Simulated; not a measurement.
# CoNaO2, r2SCAN with spin-orbit coupling: a self-consistent calculation at fixed positions

Program: an electronic-structure code (development build), plane waves with its own PAW datasets. The cell is a known structure type with other elements put in, then strained and with its atoms displaced. It was generated, and needn't be a real material.

## Input

Lengths are in Å, energies in eV and positions fractional. Keys for the starting density, mixing and convergence are left out.

```yaml
crystal:
  lattice:
    - [1.542992, 2.540836, -0.053865]
    - [-1.433705, 2.477739, -0.03038]
    - [-0.079204, -1.761444, 5.506273]
  atoms:
    - { symbol: Co, position: [0.536685, 0.472932, 0.475125], spin: 3, spin_axis: [-0.0137, -0.30466, 0.95236] }
    - { symbol: Na, position: [0.985152, 0.013362, 0.983564] }
    - { symbol: O, position: [0.247105, 0.22573, 0.689145] }
    - { symbol: O, position: [0.749411, 0.723111, 0.265049] }
kpoints:
  mp_grid: { grid: [7, 7, 4], shift: [0.0, 0.5, 0.0] }
magnetization:
  noncollinear: true
  spin_orbit: true
scf:
  occupations: { method: fermi_dirac }
hamiltonian:
  pseudopotentials: { kind: paw_fr }
  xc: r2scan
basis:
  ecutwfc: 500
```

## Result

- Free energy: -7756.0712 eV per cell, -1939.0178 eV per atom (its zero depends on the PAW datasets)
- Energy extrapolated to zero smearing: -7756.0534 eV per cell
- Valence electrons: 38
- k-points at the start of the run: 196
- Spin: spinor wavefunctions
- Total spin moment of the cell: about (-0.1, -1.2, 3.8) μB

Electrons near each atom are the smooth valence density's integral over a sphere (radii in Å: Co 1.39, Na 1.40, O 0.95). The spheres may overlap, only waves up to 11 Å⁻¹ are summed, and the values aren't ionic charges. The spin moments are the program's own, under a smooth weight round each atom that overlaps its neighbours', so an atom can show some of a neighbour's spin and they needn't add up to the total.

| Atom | Electrons | Spin moment (x, y, z), μB |
|---|---|---|
| Co 1 | 16.70 | -0.04, -0.91, 2.84 |
| Na 2 | 8.62 | 0.00, -0.01, 0.04 |
| O 3 | 5.68 | -0.01, -0.20, 0.62 |
| O 4 | 5.71 | -0.01, -0.20, 0.63 |

Long-wave Fourier components of the smooth valence density, as the integral over the cell of the density times exp(-iG·r), in electrons:

| h k l | d, Å | Re | Im |
|---|---|---|---|
| 0 0 1 | 5.476 | -9.59 | -1.90 |
| 0 0 2 | 2.738 | 10.2 | 2.79 |
| 1 0 0 | 2.563 | -4.78 | 3.18 |
| 1 0 -1 | 2.507 | 8.93 | -3.28 |
| 1 1 -1 | 2.490 | -2.89 | 1.87 |
| 0 1 0 | 2.481 | -4.88 | -2.39 |
| 0 1 -1 | 2.404 | 9.46 | -1.10 |
| 1 1 0 | 2.376 | 9.41 | -1.89 |
| 1 0 1 | 2.172 | 22.1 | 1.36 |
| 1 1 -2 | 2.171 | 21.0 | -5.52 |
| 0 1 1 | 2.139 | 21.2 | 5.25 |
| 1 0 -2 | 2.072 | -0.26 | 3.71 |
| 0 1 -2 | 1.999 | -1.53 | -0.54 |
| 1 1 1 | 1.962 | -2.79 | 0.14 |

A later search on this cell and these settings reached a state 48 meV per atom lower, so the state above isn't the ground state.
